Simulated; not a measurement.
# Li2AgSiSe4, r2SCAN with spin-orbit coupling: a self-consistent calculation at fixed positions

Program: an electronic-structure code (development build), plane waves with its own PAW datasets. The cell is a known structure type with other elements put in, at an estimated volume. It was generated, and needn't be a real material.

## Input

Lengths are in Å, energies in eV and positions fractional. Keys for the starting density, mixing and convergence are left out.

```yaml
crystal:
  lattice:
    - [-3.303478, 3.303478, 3.95351]
    - [3.303478, -3.303478, 3.95351]
    - [3.303478, 3.303478, -3.95351]
  atoms:
    - { symbol: Li, position: [0.75, 0.25, 0.5] }
    - { symbol: Li, position: [0.25, 0.75, 0.5] }
    - { symbol: Ag, position: [0.5, 0.5, 0.0] }
    - { symbol: Si, position: [0.0, 0.0, 0.0] }
    - { symbol: Se, position: [0.34781, 0.34781, 0.38182] }
    - { symbol: Se, position: [0.65219, 0.03401, 0.0] }
    - { symbol: Se, position: [0.96599, 0.96599, 0.61818] }
    - { symbol: Se, position: [0.03401, 0.65219, 0.0] }
kpoints:
  mp_grid: { grid: [4, 4, 4], shift: [0.0, 0.0, 0.0] }
magnetization:
  noncollinear: true
  spin_orbit: true
scf:
  occupations: { method: gaussian, width: 0.186 }
hamiltonian:
  pseudopotentials: { kind: paw_fr }
  xc: r2scan
basis:
  ecutwfc: 500
```

## Result

- Free energy: -30549.6256 eV per cell, -3818.7032 eV per atom (its zero depends on the PAW datasets)
- Energy extrapolated to zero smearing: -30549.5819 eV per cell
- Valence electrons: 93
- k-points at the start of the run: 64 (the crystal's symmetry wasn't imposed)
- Spin: spinor wavefunctions, with every site's spin moment under 0.01 μB

Electrons near each atom are the smooth valence density's integral over a sphere (radii in Å: Li 1.40, Ag 1.40, Si 1.40, Se 1.40). The spheres may overlap, only waves up to 11 Å⁻¹ are summed, and the values aren't ionic charges.

| Atom | Electrons |
|---|---|
| Li 1 | 2.83 |
| Li 2 | 2.83 |
| Ag 3 | 17.75 |
| Si 4 | 4.21 |
| Se 5 | 15.20 |
| Se 6 | 15.20 |
| Se 7 | 15.20 |
| Se 8 | 15.20 |

Long-wave Fourier components of the smooth valence density, as its integral over the cell times exp(-iG·r), in electrons:

| h k l | d, Å | Re | Im |
|---|---|---|---|
| 0 1 0 | 5.070 | -2.69 | 0.00 |
| 0 1 -1 | 5.070 | -2.69 | 0.00 |
| 1 0 0 | 5.070 | -2.69 | 0.00 |
| 1 0 -1 | 5.070 | -2.69 | 0.00 |
| 1 -1 0 | 4.672 | 20.6 | 0.00 |
| 0 0 1 | 4.672 | 20.6 | 0.00 |
| 1 1 -1 | 3.954 | -7.44 | 0.00 |
| 1 -1 1 | 3.304 | -15.5 | 0.00 |
| 1 -1 -1 | 3.304 | -15.5 | 0.00 |
| 0 2 -1 | 3.018 | 15.2 | -35.1 |
| 1 1 -2 | 3.018 | 15.2 | 35.1 |
| 2 0 -1 | 3.018 | 15.2 | -35.1 |
| 1 1 0 | 3.018 | 15.2 | 35.1 |
| 0 1 1 | 2.768 | -17.2 | 21.8 |

This state isn't known to be the ground state.
